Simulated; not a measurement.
# CsSbC5, PBE: a self-consistent calculation at fixed positions

Program: an electronic-structure code (development build), plane waves with its own PAW datasets. The cell is a crystal's, with a point defect. It was generated, and needn't be a real material.

## Input

Lengths are in Å, energies in eV and positions fractional. Keys for the starting density, mixing and convergence are left out.

```yaml
crystal:
  lattice:
    - [3.817434, 2.238572, 2.704636]
    - [-3.759902, 2.2094, 2.646239]
    - [0.003502, -4.406536, 2.641103]
  atoms:
    - { symbol: Cs, position: [0.489464, 0.488971, 0.517196] }
    - { symbol: Sb, position: [0.99667, 0.006318, 0.025424] }
    - { symbol: C, position: [0.190365, 0.306156, 0.907937] }
    - { symbol: C, position: [0.922247, 0.216023, 0.31709] }
    - { symbol: C, position: [0.275329, 0.947681, 0.195602] }
    - { symbol: C, position: [0.086326, 0.788479, 0.678781] }
    - { symbol: C, position: [0.701049, 0.088327, 0.804044] }
kpoints:
  mp_grid: { grid: [4, 4, 4], shift: [0.5, 0.0, 0.0] }
magnetization:
  spin_polarized: false
scf:
  occupations: { method: fermi_dirac }
  lower_state_search: "off"
hamiltonian:
  pseudopotentials: { kind: paw }
  xc: pbe
basis:
  ecutwfc: 420
```

## Result

- Free energy: -13379.3041 eV per cell, -1911.3292 eV per atom (its zero depends on the PAW datasets)
- Energy extrapolated to zero smearing: -13379.2162 eV per cell
- Valence electrons: 44
- k-points at the start of the run: 32
- Spin: not polarised

Electrons near each atom are the smooth valence density's integral over a sphere (radii in Å: Cs 1.40, Sb 1.40, C 1.06). The spheres may overlap, only waves up to 11 Å⁻¹ are summed, and the values aren't ionic charges.

| Atom | Electrons |
|---|---|
| Cs 1 | 6.73 |
| Sb 2 | 14.92 |
| C 3 | 3.34 |
| C 4 | 3.47 |
| C 5 | 3.76 |
| C 6 | 3.18 |
| C 7 | 3.37 |

Long-wave Fourier components of the smooth valence density, as its integral over the cell times exp(-iG·r), in electrons:

| h k l | d, Å | Re | Im |
|---|---|---|---|
| 1 0 0 | 5.135 | 11.4 | -3.56 |
| 0 0 1 | 5.077 | 7.99 | 0.44 |
| 0 1 0 | 5.049 | 12.3 | -4.74 |
| 1 0 -1 | 3.830 | 14.3 | 0.36 |
| 0 1 -1 | 3.805 | 16.2 | 0.36 |
| 1 -1 0 | 3.788 | 11.6 | 1.85 |
| 1 1 0 | 3.438 | 15.5 | -0.02 |
| 1 0 1 | 3.424 | 10.7 | -3.49 |
| 0 1 1 | 3.390 | 12.4 | -5.01 |
| 1 1 -1 | 3.073 | 10.4 | 1.52 |
| 1 -1 1 | 3.042 | 6.64 | 0.92 |
| 1 -1 -1 | 3.030 | 6.86 | 2.37 |
| 1 1 1 | 2.664 | -2.85 | -2.31 |
| 2 0 0 | 2.568 | 7.02 | -1.14 |

This state isn't known to be the ground state.
